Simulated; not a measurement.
# Os2B2La, PBE: a self-consistent calculation at fixed positions

Program: an electronic-structure code (development build), plane waves with its own PAW datasets. The cell is a known structure type with other elements put in, then strained and with its atoms displaced. It was generated, and needn't be a real material.

## Input

Lengths are in Å, energies in eV and positions fractional. Keys for the starting density, mixing and convergence are left out.

```yaml
crystal:
  lattice:
    - [-0.006958, 3.977812, 0.02451]
    - [3.908188, -0.006958, -0.00293]
    - [1.954125, 1.956067, -4.772101]
  atoms:
    - { symbol: Os, position: [0.76241, 0.256534, 0.480828], spin: 2, spin_axis: [0.73142, 0.60215, -0.32007] }
    - { symbol: Os, position: [0.243708, 0.764173, 0.506895], spin: 2, spin_axis: [0.79853, 0.30441, -0.51931] }
    - { symbol: B, position: [0.386165, 0.368551, 0.24921] }
    - { symbol: B, position: [0.592578, 0.622247, 0.762281] }
    - { symbol: La, position: [0.010493, 0.017015, 0.988198] }
kpoints:
  mp_grid: { grid: [5, 5, 4], shift: [0.0, 0.0, 0.0] }
magnetization:
  noncollinear: true
  spin_orbit: false
scf:
  occupations: { method: fermi_dirac }
hamiltonian:
  pseudopotentials: { kind: paw }
  xc: pbe
basis:
  ecutwfc: 420
```

## Result

- Free energy: -29331.5506 eV per cell, -5866.3101 eV per atom (its zero depends on the PAW datasets)
- Energy extrapolated to zero smearing: -29331.4911 eV per cell
- Valence electrons: 49
- k-points at the start of the run: 51
- Spin: spinor wavefunctions, with every site's spin moment under 0.01 μB

Electrons near each atom are the smooth valence density's integral over a sphere (radii in Å: Os 1.40, B 1.15, La 1.40). The spheres may overlap, only waves up to 11 Å⁻¹ are summed, and the values aren't ionic charges.

| Atom | Electrons |
|---|---|
| Os 1 | 15.02 |
| Os 2 | 15.03 |
| B 3 | 2.82 |
| B 4 | 2.72 |
| La 5 | 8.38 |

Long-wave Fourier components of the smooth valence density, as its integral over the cell times exp(-iG·r), in electrons:

| h k l | d, Å | Re | Im |
|---|---|---|---|
| 0 0 1 | 4.783 | -17.9 | -0.45 |
| 1 0 0 | 3.689 | 3.91 | -0.58 |
| 1 0 1 | 3.657 | 3.71 | -0.02 |
| 0 1 1 | 3.620 | 0.45 | -0.09 |
| 0 1 0 | 3.616 | 3.38 | -0.69 |
| 1 -1 0 | 2.793 | -10.8 | -0.54 |
| 1 1 1 | 2.783 | -10.8 | 0.58 |
| 1 0 -1 | 2.503 | 1.77 | -0.16 |
| 1 0 2 | 2.473 | 2.55 | 0.13 |
| 0 1 2 | 2.472 | 6.56 | 0.10 |
| 0 1 -1 | 2.469 | 4.71 | -0.49 |
| 1 -1 -1 | 2.422 | 16.6 | 0.06 |
| 1 1 0 | 2.413 | 16.5 | -1.57 |
| 1 -1 1 | 2.401 | 16.0 | 1.43 |

This state isn't known to be the ground state.
